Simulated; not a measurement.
# TlClO4F6CoHf, PBE: a self-consistent calculation at fixed positions

Program: an electronic-structure code (development build), plane waves with its own PAW datasets. The cell is a stack of two films. It was generated, and needn't be a real material.

## Input

Lengths are in Å, energies in eV and positions fractional. Keys for the starting density, mixing and convergence are left out.

```yaml
crystal:
  lattice:
    - [5.248967, 0.017909, -0.000745]
    - [-0.025716, -7.509297, -0.001203]
    - [-0.000826, 0.000929, 5.807099]
  atoms:
    - { symbol: Tl, position: [0.293749, 0.081223, 0.363232] }
    - { symbol: Cl, position: [0.322723, 0.556175, 0.372801] }
    - { symbol: O, position: [0.568361, 0.430443, 0.350968] }
    - { symbol: O, position: [0.05746, 0.439727, 0.358291] }
    - { symbol: O, position: [0.284937, 0.71585, 0.12092] }
    - { symbol: O, position: [0.793553, 0.19347, 0.116729] }
    - { symbol: F, position: [0.450132, 0.606609, 0.571211] }
    - { symbol: F, position: [0.326562, 0.902065, 0.854272] }
    - { symbol: F, position: [0.865442, 0.79667, 0.748958] }
    - { symbol: F, position: [0.679839, 0.413139, 0.849436] }
    - { symbol: F, position: [0.733099, 0.150918, 0.610426] }
    - { symbol: F, position: [0.249282, 0.238837, 0.664091] }
    - { symbol: Co, position: [0.058367, 0.485871, 0.701886] }
    - { symbol: Hf, position: [0.025607, 0.030341, 0.739906] }
kpoints:
  mp_grid: { grid: [4, 3, 3], shift: [0.5, 0.5, 0.0] }
magnetization:
  spin_polarized: false
scf:
  occupations: { method: fermi_dirac }
  lower_state_search: "off"
hamiltonian:
  pseudopotentials: { kind: paw }
  xc: pbe
basis:
  ecutwfc: 420
```

## Result

- Free energy: -40469.7386 eV per cell, -2890.6956 eV per atom (its zero depends on the PAW datasets)
- Energy extrapolated to zero smearing: -40469.5136 eV per cell
- Valence electrons: 129
- k-points at the start of the run: 18
- Spin: not polarised

Electrons near each atom are the smooth valence density's integral over a sphere (radii in Å: Tl 1.40, Cl 1.28, O 0.95, F 0.96, Co 1.39, Hf 1.40). The spheres may overlap, only waves up to 11 Å⁻¹ are summed, and the values aren't ionic charges.

| Atom | Electrons |
|---|---|
| Tl 1 | 11.25 |
| Cl 2 | 9.02 |
| O 3 | 5.63 |
| O 4 | 5.61 |
| O 5 | 5.34 |
| O 6 | 5.22 |
| F 7 | 7.06 |
| F 8 | 6.70 |
| F 9 | 6.72 |
| F 10 | 6.52 |
| F 11 | 6.73 |
| F 12 | 6.80 |
| Co 13 | 16.07 |
| Hf 14 | 24.46 |

Long-wave Fourier components of the smooth valence density, as its integral over the cell times exp(-iG·r), in electrons:

| h k l | d, Å | Re | Im |
|---|---|---|---|
| 0 1 0 | 7.509 | 2.93 | -15.0 |
| 0 0 1 | 5.807 | -21.5 | 38.7 |
| 1 0 0 | 5.249 | 22.9 | -19.7 |
| 0 1 -1 | 4.594 | 7.74 | -4.00 |
| 0 1 1 | 4.593 | 8.96 | 22.4 |
| 1 -1 0 | 4.316 | 4.53 | 3.21 |
| 1 1 0 | 4.288 | 19.9 | -9.02 |
| 1 0 -1 | 3.894 | 3.31 | -21.7 |
| 1 0 1 | 3.893 | -3.78 | 41.4 |
| 0 2 0 | 3.755 | 30.8 | -10.6 |
| 1 -1 -1 | 3.464 | -9.39 | -22.2 |
| 1 -1 1 | 3.464 | -10.9 | 8.29 |
| 1 1 -1 | 3.450 | 7.98 | -7.57 |
| 1 1 1 | 3.449 | 11.5 | -2.28 |

This state isn't known to be the ground state.
